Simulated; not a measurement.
# GaI3, PBE: a self-consistent calculation at fixed positions

Program: an electronic-structure code (development build), plane waves with its own PAW datasets. The system is an isolated atom, molecule or cluster in a periodic box.

## Input

Lengths are in Å, energies in eV and positions fractional. Keys for the starting density, mixing and convergence are left out.

```yaml
crystal:
  lattice:
    - [15.997805, 0.0, 0.0]
    - [0.0, 15.997805, 0.0]
    - [0.0, 0.0, 15.997805]
  atoms:
    - { symbol: Ga, position: [0.5, 0.5, 0.5] }
    - { symbol: I, position: [0.656080658, 0.5, 0.5] }
    - { symbol: I, position: [0.421959671, 0.635169815, 0.5] }
    - { symbol: I, position: [0.421959671, 0.364830185, 0.5] }
kpoints:
  mp_grid: { grid: [1, 1, 1], shift: [0.0, 0.0, 0.0] }
magnetization:
  spin_polarized: false
scf:
  occupations: { method: fermi_dirac }
  lower_state_search: "off"
hamiltonian:
  pseudopotentials: { kind: paw }
  xc: pbe
basis:
  ecutwfc: 420
```

## Result

- Free energy: -26323.3863 eV per cell, -6580.8466 eV per atom (its zero depends on the PAW datasets)
- Energy extrapolated to zero smearing: -26323.3863 eV per cell
- Valence electrons: 64
- k-points at the start of the run: 1
- Spin: not polarised

Electrons near each atom are the smooth valence density's integral over a sphere (radii in Å: Ga 1.40, I 1.40). The spheres may overlap, only waves up to 11 Å⁻¹ are summed, and the values aren't ionic charges.

| Atom | Electrons |
|---|---|
| Ga 1 | 11.99 |
| I 2 | 15.09 |
| I 3 | 15.09 |
| I 4 | 15.09 |

Long-wave Fourier components of the smooth valence density, as its integral over the cell times exp(-iG·r), in electrons:

| h k l | d, Å | Re | Im |
|---|---|---|---|
| 0 0 1 | 15.998 | -62.7 | 0.00 |
| 0 1 0 | 15.998 | -51.3 | 0.00 |
| 1 0 0 | 15.998 | -51.3 | -1.83 |
| 0 1 1 | 11.312 | 50.3 | 0.00 |
| 0 1 -1 | 11.312 | 50.3 | 0.00 |
| 1 0 1 | 11.312 | 50.3 | 1.79 |
| 1 0 -1 | 11.312 | 50.3 | 1.79 |
| 1 1 0 | 11.312 | 40.5 | -3.36 |
| 1 -1 0 | 11.312 | 40.5 | -3.36 |
| 1 1 1 | 9.236 | -39.7 | 3.29 |
| 1 1 -1 | 9.236 | -39.7 | 3.29 |
| 1 -1 1 | 9.236 | -39.7 | 3.29 |
| 1 -1 -1 | 9.236 | -39.7 | 3.29 |
| 0 0 2 | 7.999 | 58.9 | 0.00 |

This state isn't known to be the ground state.
